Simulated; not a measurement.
# FeCo, PBEsol: a self-consistent calculation at fixed positions

Program: an electronic-structure code (development build), plane waves with its own PAW datasets. The cell is a known structure type with other elements put in, at an estimated volume, with no exact symmetry. It was generated, and needn't be a real material.

## Input

Lengths are in Å, energies in eV and positions fractional. Keys for the starting density, mixing and convergence are left out.

```yaml
crystal:
  lattice:
    - [2.44861022, 0.0165736, 0.01973906]
    - [0.06766986, 2.40345734, -0.05598606]
    - [0.19560742, -0.00544394, 3.60010633]
  atoms:
    - { symbol: Fe, position: [0.990796395, 0.988871229, 0.013402811], spin: 3.85, spin_axis: [0.42265, -0.7698, 0.4783] }
    - { symbol: Co, position: [0.501625951, 0.515206009, 0.486335886], spin: 2.89, spin_axis: [-0.39844, -0.91421, -0.07393] }
kpoints:
  mp_grid: { grid: [7, 7, 5], shift: [0.0, 0.5, 0.5] }
magnetization:
  noncollinear: true
  spin_orbit: false
scf:
  occupations: { method: fermi_dirac, width: 0.0521 }
hamiltonian:
  pseudopotentials: { kind: paw }
  xc: pbesol
basis:
  ecutwfc: 420
```

## Result

The moments were held by a constraint that the input above leaves out: spin_locking {"lock_directions": true}.

- Free energy: -9541.5573 eV per cell, -4770.7786 eV per atom (its zero depends on the PAW datasets)
- Energy extrapolated to zero smearing: -9541.5397 eV per cell
- Valence electrons: 33
- k-points at the start of the run: 123
- Spin: spinor wavefunctions
- Total spin moment of the cell: about (0.5, -1.9, 0.8) μB

Electrons near each atom are the smooth valence density's integral over a sphere (radii in Å: Fe 1.40, Co 1.39). The spheres may overlap, only waves up to 11 Å⁻¹ are summed, and the values aren't ionic charges. The spin moments are the program's own, under a smooth weight round each atom that overlaps its neighbours', so an atom can show some of a neighbour's spin and they needn't add up to the total.

| Atom | Electrons | Spin moment (x, y, z), μB |
|---|---|---|
| Fe 1 | 16.25 | 0.73, -1.35, 0.83 |
| Co 2 | 17.25 | -0.22, -0.56, -0.03 |

Long-wave Fourier components of the smooth valence density, as its integral over the cell times exp(-iG·r), in electrons:

| h k l | d, Å | Re | Im |
|---|---|---|---|
| 0 0 1 | 3.597 | -1.14 | -2.24 |
| 1 0 0 | 2.442 | -1.20 | 0.69 |
| 0 1 0 | 2.403 | -1.16 | 1.74 |
| 1 0 1 | 2.083 | 18.5 | 0.51 |
| 0 1 -1 | 2.022 | 17.7 | -0.44 |
| 0 1 1 | 1.975 | 17.6 | -0.21 |
| 1 0 -1 | 1.964 | 17.4 | 0.26 |
| 0 0 2 | 1.799 | 15.8 | 0.22 |
| 1 1 0 | 1.745 | 15.4 | 0.03 |
| 1 -1 0 | 1.683 | 14.9 | 0.60 |
| 1 1 1 | 1.587 | -1.16 | 0.43 |
| 1 -1 1 | 1.561 | -1.08 | -1.86 |
| 1 1 -1 | 1.554 | -1.17 | 2.70 |
| 1 0 2 | 1.494 | -1.06 | -1.79 |
